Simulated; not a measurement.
# SnNbCo2, PBE0: a self-consistent calculation at fixed positions

Program: an electronic-structure code (development build), plane waves with its own PAW datasets. The cell is a known structure type with other elements put in, at an estimated volume. It was generated, and needn't be a real material.

## Input

Lengths are in Å, energies in eV and positions fractional. Keys for the starting density, mixing and convergence are left out.

```yaml
crystal:
  lattice:
    - [0.0, 2.986827, 2.986827]
    - [2.986827, 0.0, 2.986827]
    - [2.986827, 2.986827, 0.0]
  atoms:
    - { symbol: Sn, position: [0.0, 0.0, 0.0] }
    - { symbol: Nb, position: [0.5, 0.5, 0.5] }
    - { symbol: Co, position: [0.25, 0.25, 0.25] }
    - { symbol: Co, position: [0.75, 0.75, 0.75] }
kpoints:
  mp_grid: { grid: [3, 3, 3], shift: [0, 0, 0] }
magnetization:
  spin_polarized: false
scf:
  occupations: { method: methfessel_paxton, width: 0.0299 }
hamiltonian:
  pseudopotentials: { kind: paw }
  xc: pbe0
basis:
  ecutwfc: 420
```

## Result

The hybrid ran on the mesh above. Its free energy and density were then corrected to a 5×5×5 mesh, by adding the change that a PBE run showed between the two meshes.

- Free energy: -20828.8095 eV per cell, -5207.2024 eV per atom (its zero depends on the PAW datasets)
- Valence electrons: 61
- k-points at the start of the run: 4
- Spin: not polarised

Electrons near each atom are the smooth valence density's integral over a sphere (radii in Å: Sn 1.40, Nb 1.40, Co 1.39). The spheres may overlap, only waves up to 11 Å⁻¹ are summed, and the values aren't ionic charges.

| Atom | Electrons |
|---|---|
| Sn 1 | 12.82 |
| Nb 2 | 11.56 |
| Co 3 | 17.30 |
| Co 4 | 17.30 |

Long-wave Fourier components of the smooth valence density, as its integral over the cell times exp(-iG·r), in electrons:

| h k l | d, Å | Re | Im |
|---|---|---|---|
| 0 0 1 | 3.449 | 1.36 | 0.00 |
| 0 1 0 | 3.449 | 1.36 | 0.00 |
| 1 0 0 | 3.449 | 1.36 | 0.00 |
| 1 1 1 | 3.449 | 1.36 | 0.00 |
| 0 1 1 | 2.987 | -10.6 | 0.00 |
| 1 0 1 | 2.987 | -10.6 | 0.00 |
| 1 1 0 | 2.987 | -10.6 | 0.00 |
| 0 1 -1 | 2.112 | 29.8 | 0.00 |
| 1 0 -1 | 2.112 | 29.8 | 0.00 |
| 1 1 2 | 2.112 | 29.8 | 0.00 |
| 1 2 1 | 2.112 | 29.8 | 0.00 |
| 1 -1 0 | 2.112 | 29.8 | 0.00 |
| 2 1 1 | 2.112 | 29.8 | 0.00 |
| 0 1 2 | 1.801 | 1.58 | 0.00 |

This state isn't known to be the ground state.
